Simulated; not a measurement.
# CsSbF6, HSE06: a self-consistent calculation at fixed positions

Program: an electronic-structure code (development build), plane waves with its own PAW datasets. The cell matches entry 1529843 of the Crystallography Open Database, at 1.046 times its volume per atom.

## Input

Lengths are in Å, energies in eV and positions fractional. Keys for the starting density, mixing and convergence are left out.

```yaml
crystal:
  lattice:
    - [4.011745, 2.316184, 2.795299]
    - [-4.011745, 2.316184, 2.795299]
    - [0.0, -4.632368, 2.795299]
  atoms:
    - { symbol: Cs, position: [0.5, 0.5, 0.5] }
    - { symbol: Sb, position: [0.0, 0.0, 0.0] }
    - { symbol: F, position: [0.1993, 0.2839, 0.9179] }
    - { symbol: F, position: [0.9179, 0.1993, 0.2839] }
    - { symbol: F, position: [0.2839, 0.9179, 0.1993] }
    - { symbol: F, position: [0.8007, 0.7161, 0.0821] }
    - { symbol: F, position: [0.0821, 0.8007, 0.7161] }
    - { symbol: F, position: [0.7161, 0.0821, 0.8007] }
kpoints:
  mp_grid: { grid: [2, 2, 2], shift: [0, 0, 0] }
magnetization:
  spin_polarized: false
scf:
  occupations: { method: fermi_dirac }
hamiltonian:
  pseudopotentials: { kind: paw }
  xc: hse06
basis:
  ecutwfc: 420
```

## Result

The hybrid ran on the mesh above. Its free energy and density were then corrected to a 4×4×4 mesh, by adding the change that a PBE run showed between the two meshes.

- Free energy: -17017.3703 eV per cell, -2127.1713 eV per atom (its zero depends on the PAW datasets)
- Valence electrons: 66
- k-points at the start of the run: 4
- Spin: not polarised

Electrons near each atom are the smooth valence density's integral over a sphere (radii in Å: Cs 1.40, Sb 1.40, F 0.96). The spheres may overlap, only waves up to 11 Å⁻¹ are summed, and the values aren't ionic charges.

| Atom | Electrons |
|---|---|
| Cs 1 | 6.69 |
| Sb 2 | 14.22 |
| F 3 | 6.77 |
| F 4 | 6.77 |
| F 5 | 6.77 |
| F 6 | 6.77 |
| F 7 | 6.77 |
| F 8 | 6.77 |

Long-wave Fourier components of the smooth valence density, as the integral over the cell of the density times exp(-iG·r), in electrons:

| h k l | d, Å | Re | Im |
|---|---|---|---|
| 0 0 1 | 5.351 | 18.5 | 0.00 |
| 0 1 0 | 5.351 | 18.5 | 0.00 |
| 1 0 0 | 5.351 | 18.5 | 0.00 |
| 1 -1 0 | 4.012 | 15.0 | 0.00 |
| 0 1 -1 | 4.012 | 15.0 | 0.00 |
| 1 0 -1 | 4.012 | 15.0 | 0.00 |
| 0 1 1 | 3.590 | 14.3 | 0.00 |
| 1 0 1 | 3.590 | 14.3 | 0.00 |
| 1 1 0 | 3.590 | 14.3 | 0.00 |
| 1 -1 1 | 3.210 | 12.2 | 0.00 |
| 1 -1 -1 | 3.210 | 12.2 | 0.00 |
| 1 1 -1 | 3.210 | 12.2 | 0.00 |
| 1 1 1 | 2.795 | -20.2 | 0.00 |
| 0 0 2 | 2.675 | -2.15 | 0.00 |

This state isn't known to be the ground state.
